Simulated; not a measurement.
# GaSrSnH, r2SCAN: a self-consistent calculation at fixed positions

Program: an electronic-structure code (development build), plane waves with its own PAW datasets. The cell is a known structure type with other elements put in, at an estimated volume. It was generated, and needn't be a real material.

## Input

Lengths are in Å, energies in eV and positions fractional. Keys for the starting density, mixing and convergence are left out.

```yaml
crystal:
  lattice:
    - [2.216989, 3.839933, 0.0]
    - [-2.216989, 3.839933, 0.0]
    - [0.0, 0.0, 5.338748]
  atoms:
    - { symbol: Ga, position: [0.6667, 0.6666, 0.5506] }
    - { symbol: Sr, position: [0.0, 0.0, 0.0] }
    - { symbol: Sn, position: [0.3333, 0.3334, 0.4463] }
    - { symbol: H, position: [0.6667, 0.6666, 0.883] }
kpoints:
  mp_grid: { grid: [5, 5, 4], shift: [0.0, 0.0, 0.0] }
magnetization:
  spin_polarized: false
scf:
  occupations: { method: methfessel_paxton, width: 0.0199 }
  lower_state_search: "off"
hamiltonian:
  pseudopotentials: { kind: paw }
  xc: r2scan
basis:
  ecutwfc: 500
```

## Result

- Free energy: -13402.0533 eV per cell, -3350.5133 eV per atom (its zero depends on the PAW datasets)
- Energy extrapolated to zero smearing: -13402.0533 eV per cell
- Valence electrons: 38
- k-points at the start of the run: 33
- Spin: not polarised

Electrons near each atom are the smooth valence density's integral over a sphere (radii in Å: Ga 1.40, Sr 1.40, Sn 1.40, H 0.66). The spheres may overlap, only waves up to 11 Å⁻¹ are summed, and the values aren't ionic charges.

| Atom | Electrons |
|---|---|
| Ga 1 | 12.18 |
| Sr 2 | 7.95 |
| Sn 3 | 12.46 |
| H 4 | 0.67 |

Long-wave Fourier components of the smooth valence density, as its integral over the cell times exp(-iG·r), in electrons:

| h k l | d, Å | Re | Im |
|---|---|---|---|
| 0 0 1 | 5.339 | -13.6 | 0.31 |
| 0 1 0 | 3.840 | -4.67 | 1.00 |
| 1 0 0 | 3.840 | -4.66 | 1.00 |
| 1 1 0 | 3.840 | -4.66 | -1.00 |
| 0 1 1 | 3.117 | 7.51 | -0.53 |
| 0 1 -1 | 3.117 | 18.3 | 0.03 |
| 1 0 1 | 3.117 | 7.49 | -0.53 |
| 1 0 -1 | 3.117 | 18.3 | 0.03 |
| 1 1 1 | 3.117 | 18.3 | -0.03 |
| 1 1 -1 | 3.117 | 7.49 | 0.53 |
| 0 0 2 | 2.669 | 16.6 | 0.14 |
| 1 -1 0 | 2.217 | 16.8 | 0.00 |
| 1 2 0 | 2.217 | 16.8 | 0.00 |
| 2 1 0 | 2.217 | 16.8 | 0.00 |

This state isn't known to be the ground state.
